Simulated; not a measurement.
# Ba2Sb4, a composed functional: a self-consistent calculation at fixed positions

Program: an electronic-structure code (development build), plane waves with its own PAW datasets. The cell matches entry 8100903 of the Crystallography Open Database, at 1.001 times its volume per atom.

## Input

Lengths are in Å, energies in eV and positions fractional. Keys for the starting density, mixing and convergence are left out.

```yaml
crystal:
  lattice:
    - [5.17839313, 0.0, 0.0]
    - [0.0, 4.35809325, 0.0]
    - [-1.88974086, 0.0, 9.24294907]
  atoms:
    - { symbol: Ba, position: [0.41978, 0.25, 0.2847] }
    - { symbol: Ba, position: [0.58022, 0.75, 0.7153] }
    - { symbol: Sb, position: [0.82881, 0.25, 0.02234] }
    - { symbol: Sb, position: [0.17119, 0.75, 0.97766] }
    - { symbol: Sb, position: [0.0391, 0.25, 0.6047] }
    - { symbol: Sb, position: [0.9609, 0.75, 0.3953] }
kpoints:
  mp_grid: { grid: [4, 4, 2], shift: [0.0, 0.0, 0.5] }
magnetization:
  spin_polarized: false
scf:
  occupations: { method: fermi_dirac, width: 0.0622 }
  lower_state_search: "off"
hamiltonian:
  pseudopotentials: { kind: paw }
  xc:
    exchange: { pbe: { weight: 1.0, kappa: 0.921, mu: 0.1609 } }
    correlation: pbe
basis:
  ecutwfc: 420
```

## Result

- Free energy: -37524.3477 eV per cell, -6254.0579 eV per atom (its zero depends on the PAW datasets)
- Energy extrapolated to zero smearing: -37524.3388 eV per cell
- Valence electrons: 80
- k-points at the start of the run: 12
- Spin: not polarised

Electrons near each atom are the smooth valence density's integral over a sphere (radii in Å: Ba 1.40, Sb 1.40). The spheres may overlap, only waves up to 11 Å⁻¹ are summed, and the values aren't ionic charges.

| Atom | Electrons |
|---|---|
| Ba 1 | 7.38 |
| Ba 2 | 7.38 |
| Sb 3 | 13.07 |
| Sb 4 | 13.07 |
| Sb 5 | 13.09 |
| Sb 6 | 13.09 |

Long-wave Fourier components of the smooth valence density, as its integral over the cell times exp(-iG·r), in electrons:

| h k l | d, Å | Re | Im |
|---|---|---|---|
| 0 0 1 | 9.243 | 1.84 | 0.00 |
| 1 0 0 | 5.073 | 23.8 | 0.00 |
| 1 0 -1 | 4.879 | -5.24 | 0.00 |
| 0 0 2 | 4.622 | 17.3 | 0.00 |
| 1 0 1 | 4.114 | -3.59 | 0.00 |
| 0 1 1 | 3.942 | 0.28 | 0.00 |
| 0 1 -1 | 3.942 | -0.28 | 0.00 |
| 1 0 -2 | 3.818 | 20.4 | 0.00 |
| 1 1 0 | 3.306 | 8.42 | 0.00 |
| 1 -1 0 | 3.306 | -8.42 | 0.00 |
| 1 1 -1 | 3.250 | 4.42 | 0.00 |
| 1 -1 -1 | 3.250 | -4.42 | 0.00 |
| 0 1 2 | 3.171 | -20.0 | 0.00 |
| 0 1 -2 | 3.171 | 20.0 | 0.00 |

This state isn't known to be the ground state.
